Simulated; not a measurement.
# ErH4, PBE: a self-consistent calculation at fixed positions

Program: an electronic-structure code (development build), plane waves with its own PAW datasets. The system is an isolated atom, molecule or cluster in a periodic box.

## Input

Lengths are in Å, energies in eV and positions fractional. Keys for the starting density, mixing and convergence are left out.

```yaml
crystal:
  lattice:
    - [15.192878, 0.0, 0.0]
    - [0.0, 15.192878, 0.0]
    - [0.0, 0.0, 15.192878]
  atoms:
    - { symbol: Er, position: [0.5, 0.5, 0.5], spin: 3 }
    - { symbol: H, position: [0.638546475, 0.5, 0.5] }
    - { symbol: H, position: [0.5, 0.638546475, 0.5] }
    - { symbol: H, position: [0.361453525, 0.5, 0.5] }
    - { symbol: H, position: [0.5, 0.361453525, 0.5] }
kpoints:
  mp_grid: { grid: [1, 1, 1], shift: [0.0, 0.0, 0.0] }
magnetization:
  spin_polarized: true
scf:
  occupations: { method: fermi_dirac }
hamiltonian:
  pseudopotentials: { kind: paw }
  xc: pbe
total_charge: 1
basis:
  ecutwfc: 420
```

## Result

- Free energy: -12139.0747 eV per cell, -2427.8149 eV per atom (its zero depends on the PAW datasets)
- Energy extrapolated to zero smearing: -12139.0457 eV per cell
- Valence electrons: 25
- k-points at the start of the run: 1 (the crystal's symmetry wasn't imposed)
- Spin: collinear
- Total spin moment of the cell: about 0.9 μB

Electrons near each atom are the smooth valence density's integral over a sphere (radii in Å: Er 1.40, H 0.66). The spheres may overlap, only waves up to 11 Å⁻¹ are summed, and the values aren't ionic charges. The spin moments are the program's own, from other spheres that don't overlap.

| Atom | Electrons | Spin moment, μB |
|---|---|---|
| Er 1 | 19.79 | 2.53 |
| H 2 | 0.53 | -0.32 |
| H 3 | 0.53 | -0.32 |
| H 4 | 0.53 | -0.32 |
| H 5 | 0.53 | -0.32 |

Long-wave Fourier components of the smooth valence density, as its integral over the cell times exp(-iG·r), in electrons:

| h k l | d, Å | Re | Im |
|---|---|---|---|
| 0 0 1 | 15.193 | -24.6 | 0.00 |
| 0 1 0 | 15.193 | -23.8 | 0.00 |
| 1 0 0 | 15.193 | -23.8 | 0.00 |
| 0 1 1 | 10.743 | 23.5 | 0.00 |
| 0 1 -1 | 10.743 | 23.5 | 0.00 |
| 1 0 1 | 10.743 | 23.5 | 0.00 |
| 1 0 -1 | 10.743 | 23.5 | 0.00 |
| 1 1 0 | 10.743 | 22.7 | 0.00 |
| 1 -1 0 | 10.743 | 22.7 | 0.00 |
| 1 1 1 | 8.772 | -22.4 | 0.00 |
| 1 1 -1 | 8.772 | -22.4 | 0.00 |
| 1 -1 1 | 8.772 | -22.4 | 0.00 |
| 1 -1 -1 | 8.772 | -22.4 | 0.00 |
| 0 0 2 | 7.596 | 23.5 | 0.00 |

This state isn't known to be the ground state.
